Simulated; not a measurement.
# Si6V3, PBE: a self-consistent calculation at fixed positions

Program: an electronic-structure code (development build), plane waves with its own PAW datasets. The cell is a known structure type with other elements put in, then strained and with its atoms displaced. It was generated, and needn't be a real material.

## Input

Lengths are in Å, energies in eV and positions fractional. Keys for the starting density, mixing and convergence are left out.

```yaml
crystal:
  lattice:
    - [2.444512, 4.081084, -0.013868]
    - [-2.401905, 4.056485, 0.002801]
    - [-0.02289, -0.008774, 6.476221]
  atoms:
    - { symbol: Si, position: [0.173878, 0.160498, 0.501597] }
    - { symbol: Si, position: [0.836946, 0.323972, 0.830536] }
    - { symbol: Si, position: [0.663836, 0.164927, 0.174837] }
    - { symbol: Si, position: [0.832916, 0.835593, 0.492379] }
    - { symbol: Si, position: [0.180466, 0.660238, 0.828335] }
    - { symbol: Si, position: [0.326027, 0.832087, 0.165362] }
    - { symbol: V, position: [0.497579, 0.502816, 0.50134] }
    - { symbol: V, position: [0.492891, 0.0142, 0.826508] }
    - { symbol: V, position: [0.00836, 0.49521, 0.1616] }
kpoints:
  mp_grid: { grid: [4, 4, 3], shift: [0.0, 0.5, 0.5] }
magnetization:
  spin_polarized: false
scf:
  occupations: { method: cold, width: 0.0149 }
  lower_state_search: "off"
hamiltonian:
  pseudopotentials: { kind: paw }
  xc: pbe
basis:
  ecutwfc: 420
```

## Result

- Free energy: -12555.6283 eV per cell, -1395.0698 eV per atom (its zero depends on the PAW datasets)
- Energy extrapolated to zero smearing: -12555.6283 eV per cell
- Valence electrons: 63
- k-points at the start of the run: 24
- Spin: not polarised

Electrons near each atom are the smooth valence density's integral over a sphere (radii in Å: Si 1.40, V 1.40). The spheres may overlap, only waves up to 11 Å⁻¹ are summed, and the values aren't ionic charges.

| Atom | Electrons |
|---|---|
| Si 1 | 3.53 |
| Si 2 | 3.50 |
| Si 3 | 3.51 |
| Si 4 | 3.52 |
| Si 5 | 3.52 |
| Si 6 | 3.50 |
| V 7 | 12.36 |
| V 8 | 12.33 |
| V 9 | 12.32 |

Long-wave Fourier components of the smooth valence density, as its integral over the cell times exp(-iG·r), in electrons:

| h k l | d, Å | Re | Im |
|---|---|---|---|
| 0 0 1 | 6.476 | -0.36 | 0.43 |
| 1 0 0 | 4.183 | -8.22 | -1.38 |
| 0 1 0 | 4.145 | -7.94 | -1.09 |
| 1 1 0 | 4.069 | -7.80 | 0.75 |
| 1 0 -1 | 3.525 | 8.29 | 13.2 |
| 1 0 1 | 3.502 | 8.51 | -14.0 |
| 0 1 1 | 3.498 | 7.67 | 12.6 |
| 0 1 -1 | 3.484 | 6.43 | -13.9 |
| 1 1 -1 | 3.449 | -15.3 | 0.42 |
| 1 1 1 | 3.441 | -15.3 | 0.09 |
| 0 0 2 | 3.238 | -0.35 | -0.74 |
| 1 0 -2 | 2.570 | -5.64 | 11.7 |
| 0 1 2 | 2.557 | -7.29 | 12.4 |
| 1 0 2 | 2.551 | -5.98 | -11.2 |

This state isn't known to be the ground state.
